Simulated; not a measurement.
# SH2, r2SCAN: a self-consistent calculation at fixed positions

Program: an electronic-structure code (development build), plane waves with its own PAW datasets. The system is an isolated atom, molecule or cluster in a periodic box.

## Input

Lengths are in Å, energies in eV and positions fractional. Keys for the starting density, mixing and convergence are left out.

```yaml
crystal:
  lattice:
    - [10.301829, 0.0, 0.0]
    - [0.0, 9.9667, 0.0]
    - [0.0, 0.0, 10.141489]
  atoms:
    - { symbol: S, position: [0.534027825, 0.556302495, 0.502011177] }
    - { symbol: H, position: [0.570736413, 0.443697505, 0.436050371] }
    - { symbol: H, position: [0.429263587, 0.500940946, 0.563949629] }
kpoints:
  mp_grid: { grid: [1, 1, 1], shift: [0.0, 0.0, 0.0] }
magnetization:
  spin_polarized: false
scf:
  occupations: { method: fermi_dirac, width: 0.0209 }
  lower_state_search: "off"
hamiltonian:
  pseudopotentials: { kind: paw }
  xc: r2scan
basis:
  ecutwfc: 500
```

## Result

- Free energy: -937.9610 eV per cell, -312.6537 eV per atom (its zero depends on the PAW datasets)
- Energy extrapolated to zero smearing: -937.9610 eV per cell
- Valence electrons: 8
- k-points at the start of the run: 1
- Spin: not polarised

Electrons near each atom are the smooth valence density's integral over a sphere (radii in Å: S 1.32, H 0.66). The spheres may overlap, only waves up to 11 Å⁻¹ are summed, and the values aren't ionic charges.

| Atom | Electrons |
|---|---|
| S 1 | 5.59 |
| H 2 | 0.74 |
| H 3 | 0.74 |

Long-wave Fourier components of the smooth valence density, as its integral over the cell times exp(-iG·r), in electrons:

| h k l | d, Å | Re | Im |
|---|---|---|---|
| 1 0 0 | 10.302 | -7.19 | 1.23 |
| 0 0 1 | 10.142 | -7.32 | 0.07 |
| 0 1 0 | 9.967 | -7.05 | 1.70 |
| 1 0 1 | 7.227 | 6.75 | -1.18 |
| 1 0 -1 | 7.227 | 6.42 | -1.08 |
| 1 1 0 | 7.163 | 6.09 | -2.60 |
| 1 -1 0 | 7.163 | 6.61 | 0.51 |
| 0 1 1 | 7.109 | 6.36 | -1.67 |
| 0 1 -1 | 7.109 | 6.55 | -1.49 |
| 1 1 1 | 5.851 | -5.65 | 2.41 |
| 1 1 -1 | 5.851 | -5.48 | 2.40 |
| 1 -1 1 | 5.851 | -6.29 | -0.34 |
| 1 -1 -1 | 5.851 | -5.82 | -0.61 |
| 2 0 0 | 5.151 | 5.21 | -1.91 |

This state isn't known to be the ground state.
